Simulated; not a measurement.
# Co2C2O6, r2SCAN: a self-consistent calculation at fixed positions

Program: an electronic-structure code (development build), plane waves with its own PAW datasets. The cell is strained, with displaced atoms. It was generated, and needn't be a real material.

## Input

Lengths are in Å, energies in eV and positions fractional. Keys for the starting density, mixing and convergence are left out.

```yaml
crystal:
  lattice:
    - [4.7966, 0.010538, -0.024235]
    - [-2.389174, 4.155782, 0.020414]
    - [-0.032013, -2.763781, 5.083684]
  atoms:
    - { symbol: Co, position: [0.990119, 0.992548, 0.982976] }
    - { symbol: Co, position: [0.510126, 0.017892, 0.519376] }
    - { symbol: C, position: [0.241378, 0.489149, 0.749142] }
    - { symbol: C, position: [0.765307, 0.48055, 0.24521] }
    - { symbol: O, position: [0.538646, 0.51378, 0.748077] }
    - { symbol: O, position: [0.23273, 0.758255, 0.732472] }
    - { symbol: O, position: [0.000441, 0.208565, 0.75678] }
    - { symbol: O, position: [0.481267, 0.509319, 0.258547] }
    - { symbol: O, position: [0.74165, 0.220152, 0.261845] }
    - { symbol: O, position: [0.033707, 0.78079, 0.25991] }
kpoints:
  mp_grid: { grid: [5, 5, 4], shift: [0.0, 0.0, 0.0] }
magnetization:
  spin_polarized: true
scf:
  occupations: { method: fermi_dirac }
hamiltonian:
  pseudopotentials: { kind: paw }
  xc: r2scan
basis:
  ecutwfc: 500
```

## Result

- Free energy: -14174.6646 eV per cell, -1417.4665 eV per atom (its zero depends on the PAW datasets)
- Energy extrapolated to zero smearing: -14174.6643 eV per cell
- Valence electrons: 78
- k-points at the start of the run: 51
- Spin: collinear
- Total spin moment of the cell: about 0.0 μB

Electrons near each atom are the smooth valence density's integral over a sphere (radii in Å: Co 1.39, C 1.06, O 0.95). The spheres may overlap, only waves up to 11 Å⁻¹ are summed, and the values aren't ionic charges. The spin moments are the program's own, from other spheres that don't overlap.

| Atom | Electrons | Spin moment, μB |
|---|---|---|
| Co 1 | 16.19 | -2.53 |
| Co 2 | 16.08 | 2.60 |
| C 3 | 5.38 | -0.01 |
| C 4 | 5.46 | 0.00 |
| O 5 | 5.89 | -0.01 |
| O 6 | 5.89 | 0.00 |
| O 7 | 5.99 | 0.00 |
| O 8 | 5.78 | 0.00 |
| O 9 | 6.03 | 0.00 |
| O 10 | 5.88 | 0.01 |

Long-wave Fourier components of the smooth valence density, as the integral over the cell of the density times exp(-iG·r), in electrons:

| h k l | d, Å | Re | Im |
|---|---|---|---|
| 0 0 1 | 5.089 | -1.38 | 3.29 |
| 1 -1 0 | 4.014 | 0.79 | -0.63 |
| 0 1 -1 | 4.010 | 0.56 | -1.38 |
| 1 0 0 | 4.010 | 0.67 | 1.28 |
| 1 0 -1 | 3.666 | 15.4 | -0.41 |
| 0 1 0 | 3.660 | 15.6 | -0.40 |
| 1 -1 1 | 3.628 | 16.1 | 3.03 |
| 1 -1 -1 | 2.824 | 33.7 | -0.32 |
| 0 1 -2 | 2.807 | 31.5 | -0.79 |
| 1 0 1 | 2.804 | 33.4 | 0.87 |
| 0 0 2 | 2.545 | -4.52 | 0.44 |
| 1 0 -2 | 2.470 | 0.72 | -3.84 |
| 0 1 1 | 2.466 | 0.01 | 3.50 |
| 1 -1 2 | 2.446 | -0.95 | 5.47 |

This state isn't known to be the ground state.
